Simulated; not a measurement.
# HfP, r2SCAN: a self-consistent calculation at fixed positions

Program: an electronic-structure code (development build), plane waves with its own PAW datasets. The cell is a known structure type with other elements put in, at an estimated volume, with no exact symmetry. It was generated, and needn't be a real material.

## Input

Lengths are in Å, energies in eV and positions fractional. Keys for the starting density, mixing and convergence are left out.

```yaml
crystal:
  lattice:
    - [-0.04115694, 2.62664272, 2.67979735]
    - [2.72933848, -0.1120953, 2.7507347]
    - [2.80886168, 2.77710428, -0.1916185]
  atoms:
    - { symbol: Hf, position: [0.014336, 0.000549, 0.987609] }
    - { symbol: P, position: [0.490703, 0.509728, 0.506675] }
kpoints:
  mp_grid: { grid: [6, 6, 5], shift: [0.0, 0.0, 0.5] }
magnetization:
  spin_polarized: false
scf:
  occupations: { method: fermi_dirac, width: 0.0657 }
  lower_state_search: "off"
hamiltonian:
  pseudopotentials: { kind: paw }
  xc: r2scan
basis:
  ecutwfc: 500
```

## Result

- Free energy: -16494.3351 eV per cell, -8247.1675 eV per atom (its zero depends on the PAW datasets)
- Energy extrapolated to zero smearing: -16494.3271 eV per cell
- Valence electrons: 31
- k-points at the start of the run: 92
- Spin: not polarised

Electrons near each atom are the smooth valence density's integral over a sphere (radii in Å: Hf 1.40, P 1.39). The spheres may overlap, only waves up to 11 Å⁻¹ are summed, and the values aren't ionic charges.

| Atom | Electrons |
|---|---|
| Hf 1 | 23.72 |
| P 2 | 4.66 |

Long-wave Fourier components of the smooth valence density, as the integral over the cell of the density times exp(-iG·r), in electrons:

| h k l | d, Å | Re | Im |
|---|---|---|---|
| 0 0 1 | 3.377 | 16.2 | 1.57 |
| 0 1 0 | 3.253 | 16.0 | 0.08 |
| 1 0 0 | 3.143 | 15.7 | -1.74 |
| 1 1 1 | 3.083 | 15.7 | -0.18 |
| 1 1 0 | 2.800 | 17.9 | -1.55 |
| 0 1 1 | 2.788 | 17.9 | 1.08 |
| 1 0 1 | 2.749 | 17.7 | -0.17 |
| 0 1 -1 | 2.060 | 12.9 | -1.02 |
| 1 0 -1 | 2.018 | 12.4 | -2.01 |
| 1 1 2 | 1.968 | 12.1 | 0.71 |
| 1 -1 0 | 1.947 | 11.9 | -0.98 |
| 1 2 1 | 1.935 | 11.9 | -0.25 |
| 2 1 1 | 1.876 | 11.3 | -1.18 |
| 1 1 -1 | 1.754 | 10.2 | -1.76 |

This state isn't known to be the ground state.
